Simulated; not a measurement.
# PrK2F6, PBE: a self-consistent calculation at fixed positions

Program: an electronic-structure code (development build), plane waves with its own PAW datasets. The cell is a known structure type with other elements put in, at an estimated volume. It was generated, and needn't be a real material.

## Input

Lengths are in Å, energies in eV and positions fractional. Keys for the starting density, mixing and convergence are left out.

```yaml
crystal:
  lattice:
    - [0.0, 4.28758326, 4.28758326]
    - [4.28758326, 0.0, 4.28758326]
    - [4.28758326, 4.28758326, 0.0]
  atoms:
    - { symbol: Pr, position: [0.0, 0.0, 0.0], spin: 1.0 }
    - { symbol: K, position: [0.25, 0.25, 0.25] }
    - { symbol: K, position: [0.75, 0.75, 0.75] }
    - { symbol: F, position: [0.741326712, 0.258673288, 0.258673288] }
    - { symbol: F, position: [0.258673288, 0.741326712, 0.741326712] }
    - { symbol: F, position: [0.258673288, 0.741326712, 0.258673288] }
    - { symbol: F, position: [0.741326712, 0.258673288, 0.741326712] }
    - { symbol: F, position: [0.258673288, 0.258673288, 0.741326712] }
    - { symbol: F, position: [0.741326712, 0.741326712, 0.258673288] }
kpoints:
  mp_grid: { grid: [4, 4, 4], shift: [0.0, 0.0, 0.0] }
magnetization:
  spin_polarized: true
scf:
  occupations: { method: fermi_dirac }
hamiltonian:
  pseudopotentials: { kind: paw }
  xc: pbe
basis:
  ecutwfc: 420
```

## Result

- Free energy: -14871.9150 eV per cell, -1652.4350 eV per atom (its zero depends on the PAW datasets)
- Energy extrapolated to zero smearing: -14871.9021 eV per cell
- Valence electrons: 73
- k-points at the start of the run: 8
- Spin: collinear
- Total spin moment of the cell: about 1.0 μB

Electrons near each atom are the smooth valence density's integral over a sphere (radii in Å: Pr 1.40, K 1.40, F 0.96). The spheres may overlap, only waves up to 11 Å⁻¹ are summed, and the values aren't ionic charges. The spin moments are the program's own, from other spheres that don't overlap.

| Atom | Electrons | Spin moment, μB |
|---|---|---|
| Pr 1 | 10.55 | 1.08 |
| K 2 | 7.80 | 0.00 |
| K 3 | 7.80 | 0.00 |
| F 4 | 6.65 | -0.03 |
| F 5 | 6.65 | -0.03 |
| F 6 | 6.65 | -0.03 |
| F 7 | 6.65 | -0.03 |
| F 8 | 6.65 | -0.03 |
| F 9 | 6.65 | -0.03 |

Long-wave Fourier components of the smooth valence density, as its integral over the cell times exp(-iG·r), in electrons:

| h k l | d, Å | Re | Im |
|---|---|---|---|
| 0 0 1 | 4.951 | 6.76 | 0.00 |
| 0 1 0 | 4.951 | 6.76 | 0.00 |
| 1 0 0 | 4.951 | 6.76 | 0.00 |
| 1 1 1 | 4.951 | 6.76 | 0.00 |
| 0 1 1 | 4.288 | 7.95 | 0.00 |
| 1 0 1 | 4.288 | 7.95 | 0.00 |
| 1 1 0 | 4.288 | 7.95 | 0.00 |
| 0 1 -1 | 3.032 | 4.90 | 0.00 |
| 1 0 -1 | 3.032 | 4.90 | 0.00 |
| 1 1 2 | 3.032 | 4.90 | 0.00 |
| 1 2 1 | 3.032 | 4.90 | 0.00 |
| 1 -1 0 | 3.032 | 4.90 | 0.00 |
| 2 1 1 | 3.032 | 4.90 | 0.00 |
| 1 1 -1 | 2.586 | 4.92 | 0.00 |

This state isn't known to be the ground state. An open f shell has many self-consistent states, and a run often ends in a higher one.
